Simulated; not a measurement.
# Cd3Au3, PBEsol: a self-consistent calculation at fixed positions

Program: an electronic-structure code (development build), plane waves with its own PAW datasets. The cell is disordered. It was generated, and needn't be a real material.

## Input

Lengths are in Å, energies in eV and positions fractional. Keys for the starting density, mixing and convergence are left out.

```yaml
crystal:
  lattice:
    - [4.112541, 0.645738, 1.133265]
    - [-0.959282, 4.96239, -1.324457]
    - [0.27754, -0.088368, 5.307985]
  atoms:
    - { symbol: Cd, position: [0.082681, 0.2295, 0.737623] }
    - { symbol: Cd, position: [0.568959, 0.558753, 0.86605] }
    - { symbol: Cd, position: [0.038118, 0.87449, 0.041093] }
    - { symbol: Au, position: [0.53663, 0.189045, 0.134629] }
    - { symbol: Au, position: [0.980854, 0.440141, 0.358539] }
    - { symbol: Au, position: [0.652224, 0.890686, 0.547156] }
kpoints:
  mp_grid: { grid: [5, 4, 4], shift: [0.0, 0.5, 0.0] }
magnetization:
  spin_polarized: false
scf:
  occupations: { method: fermi_dirac }
  lower_state_search: "off"
hamiltonian:
  pseudopotentials: { kind: paw }
  xc: pbesol
basis:
  ecutwfc: 420
```

## Result

- Free energy: -63572.4846 eV per cell, -10595.4141 eV per atom (its zero depends on the PAW datasets)
- Energy extrapolated to zero smearing: -63572.4558 eV per cell
- Valence electrons: 117
- k-points at the start of the run: 40
- Spin: not polarised

Electrons near each atom are the smooth valence density's integral over a sphere (radii in Å: Cd 1.40, Au 1.40). The spheres may overlap, only waves up to 11 Å⁻¹ are summed, and the values aren't ionic charges.

| Atom | Electrons |
|---|---|
| Cd 1 | 18.99 |
| Cd 2 | 19.03 |
| Cd 3 | 19.00 |
| Au 4 | 18.07 |
| Au 5 | 18.02 |
| Au 6 | 17.92 |

Long-wave Fourier components of the smooth valence density, as its integral over the cell times exp(-iG·r), in electrons:

| h k l | d, Å | Re | Im |
|---|---|---|---|
| 0 1 0 | 5.018 | 1.72 | -9.07 |
| 0 0 1 | 4.879 | 11.8 | 5.84 |
| 1 0 0 | 4.102 | 6.72 | 11.9 |
| 0 1 -1 | 4.071 | 4.72 | 3.75 |
| 1 0 1 | 3.728 | -3.66 | -12.1 |
| 1 -1 1 | 3.354 | -4.84 | -1.76 |
| 1 -1 0 | 3.199 | 11.5 | 3.64 |
| 1 1 0 | 3.154 | -8.12 | -6.05 |
| 0 1 1 | 3.114 | 0.20 | -0.40 |
| 1 0 -1 | 2.764 | -6.22 | -3.50 |
| 1 1 1 | 2.727 | 54.1 | 13.2 |
| 1 1 -1 | 2.576 | 7.59 | 4.00 |
| 0 2 -1 | 2.515 | -13.6 | -7.02 |
| 0 2 0 | 2.509 | -0.75 | 10.3 |

This state isn't known to be the ground state.
